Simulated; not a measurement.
# Ce4Sn4Au4, PBE: a self-consistent calculation at fixed positions

Program: an electronic-structure code (development build), plane waves with its own PAW datasets. The cell matches entry 7209380 of the Crystallography Open Database, at 0.969 times its volume per atom.

## Input

Lengths are in Å, energies in eV and positions fractional. Keys for the starting density, mixing and convergence are left out.

```yaml
crystal:
  lattice:
    - [4.67708903, 0.0, 7.63452909]
    - [-2.33854452, 4.05047586, 0.0]
    - [4.67708903, 0.0, -7.63452909]
  atoms:
    - { symbol: Ce, position: [0.01163, 0.0, 0.98837], spin: 1.0 }
    - { symbol: Ce, position: [0.51163, 0.0, 0.48837], spin: 1.0 }
    - { symbol: Ce, position: [0.26163, 0.0, 0.73837], spin: 1.0 }
    - { symbol: Ce, position: [0.76163, 0.0, 0.23837], spin: 1.0 }
    - { symbol: Sn, position: [0.23405, 0.3333, 0.43265] }
    - { symbol: Sn, position: [0.73405, 0.3333, 0.93265] }
    - { symbol: Sn, position: [0.3174, 0.6667, 0.016] }
    - { symbol: Sn, position: [0.8174, 0.6667, 0.516] }
    - { symbol: Au, position: [0.44335, 0.3333, 0.22335] }
    - { symbol: Au, position: [0.94335, 0.3333, 0.72335] }
    - { symbol: Au, position: [0.0267, 0.6667, 0.3067] }
    - { symbol: Au, position: [0.5267, 0.6667, 0.8067] }
kpoints:
  mp_grid: { grid: [3, 5, 3], shift: [0.5, 0.5, 0.5] }
magnetization:
  spin_polarized: true
scf:
  occupations: { method: methfessel_paxton, width: 0.0583 }
hamiltonian:
  pseudopotentials: { kind: paw }
  xc: pbe
basis:
  ecutwfc: 420
```

## Result

- Free energy: -103005.1253 eV per cell, -8583.7604 eV per atom (its zero depends on the PAW datasets)
- Energy extrapolated to zero smearing: -103005.1270 eV per cell
- Valence electrons: 180
- k-points at the start of the run: 23
- Spin: collinear
- Total spin moment of the cell: about 4.0 μB

Electrons near each atom are the smooth valence density's integral over a sphere (radii in Å: Ce 1.40, Sn 1.40, Au 1.40). The spheres may overlap, only waves up to 11 Å⁻¹ are summed, and the values aren't ionic charges. The spin moments are the program's own, from other spheres that don't overlap.

| Atom | Electrons | Spin moment, μB |
|---|---|---|
| Ce 1 | 9.36 | 0.91 |
| Ce 2 | 9.36 | 0.91 |
| Ce 3 | 9.36 | 0.91 |
| Ce 4 | 9.36 | 0.91 |
| Sn 5 | 12.43 | -0.01 |
| Sn 6 | 12.43 | -0.01 |
| Sn 7 | 12.43 | -0.01 |
| Sn 8 | 12.43 | -0.01 |
| Au 9 | 17.96 | 0.00 |
| Au 10 | 17.96 | 0.00 |
| Au 11 | 17.96 | 0.00 |
| Au 12 | 17.96 | 0.00 |

Long-wave Fourier components of the smooth valence density, as its integral over the cell times exp(-iG·r), in electrons:

| h k l | d, Å | Re | Im |
|---|---|---|---|
| 1 -1 1 | 4.051 | -21.8 | 0.02 |
| 1 0 1 | 4.051 | -21.8 | 0.02 |
| 0 1 0 | 4.051 | -21.8 | 0.00 |
| 2 0 -2 | 3.817 | -58.6 | -4.44 |
| 0 1 -2 | 3.578 | 14.9 | 19.1 |
| 2 -1 0 | 3.578 | -14.9 | -19.1 |
| 0 0 2 | 3.578 | -14.9 | 19.1 |
| 2 0 0 | 3.578 | 14.9 | 19.1 |
| 1 1 -1 | 3.578 | -14.9 | -19.1 |
| 1 -1 -1 | 3.578 | 14.9 | 19.1 |
| 1 1 -3 | 2.778 | 47.4 | -5.81 |
| 3 -1 -1 | 2.778 | 47.4 | -5.83 |
| 1 0 -3 | 2.778 | 47.4 | -5.81 |
| 3 0 -1 | 2.778 | 47.4 | -5.83 |

This state isn't known to be the ground state. An open f shell has many self-consistent states, and a run often ends in a higher one.
